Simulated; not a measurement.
# Nd2Mg2, PBE: a self-consistent calculation at fixed positions

Program: an electronic-structure code (development build), plane waves with its own PAW datasets. The cell matches entry 1537774 of the Crystallography Open Database, at 0.975 times its volume per atom.

## Input

Lengths are in Å, energies in eV and positions fractional. Keys for the starting density, mixing and convergence are left out.

```yaml
crystal:
  lattice:
    - [3.83694326, 0.0, 3.83694326]
    - [0.0, 3.83694326, 0.0]
    - [3.83694326, 0.0, -3.83694326]
  atoms:
    - { symbol: Nd, position: [0.0, 0.5, 0.5], spin: 3.0 }
    - { symbol: Nd, position: [0.5, 0.5, 0.0], spin: 3.0 }
    - { symbol: Mg, position: [0.0, 0.0, 0.0], spin: 0.0 }
    - { symbol: Mg, position: [0.5, 0.0, 0.5], spin: 0.0 }
kpoints:
  mp_grid: { grid: [4, 5, 4], shift: [0.0, 0.0, 0.0] }
magnetization:
  spin_polarized: true
scf:
  occupations: { method: fermi_dirac }
hamiltonian:
  pseudopotentials: { kind: paw }
  xc: pbe
basis:
  ecutwfc: 420
```

## Result

- Free energy: -18509.8697 eV per cell, -4627.4674 eV per atom (its zero depends on the PAW datasets)
- Energy extrapolated to zero smearing: -18509.7208 eV per cell
- Valence electrons: 48
- k-points at the start of the run: 42 (the crystal's symmetry wasn't imposed)
- Spin: collinear
- Total spin moment of the cell: about 7.9 μB

Electrons near each atom are the smooth valence density's integral over a sphere (radii in Å: Nd 1.40, Mg 1.40). The spheres may overlap, only waves up to 11 Å⁻¹ are summed, and the values aren't ionic charges. The spin moments are the program's own, from other spheres that don't overlap.

| Atom | Electrons | Spin moment, μB |
|---|---|---|
| Nd 1 | 11.55 | 3.52 |
| Nd 2 | 11.55 | 3.52 |
| Mg 3 | 8.99 | 0.07 |
| Mg 4 | 8.99 | 0.07 |

Long-wave Fourier components of the smooth valence density, as its integral over the cell times exp(-iG·r), in electrons:

| h k l | d, Å | Re | Im |
|---|---|---|---|
| 0 1 0 | 3.837 | -1.21 | 0.00 |
| 1 0 1 | 3.837 | -1.21 | 0.00 |
| 1 0 -1 | 3.837 | -1.21 | 0.00 |
| 0 0 2 | 2.713 | 25.0 | 0.00 |
| 1 1 1 | 2.713 | 25.0 | 0.00 |
| 1 1 -1 | 2.713 | 25.0 | 0.00 |
| 1 -1 1 | 2.713 | 25.0 | 0.00 |
| 1 -1 -1 | 2.713 | 25.0 | 0.00 |
| 2 0 0 | 2.713 | 25.0 | 0.00 |
| 0 1 2 | 2.215 | 3.84 | 0.00 |
| 0 1 -2 | 2.215 | 3.84 | 0.00 |
| 2 1 0 | 2.215 | 3.84 | 0.00 |
| 2 -1 0 | 2.215 | 3.84 | 0.00 |
| 0 2 0 | 1.919 | 17.1 | 0.00 |

This state isn't known to be the ground state. An open f shell has many self-consistent states, and a run often ends in a higher one.
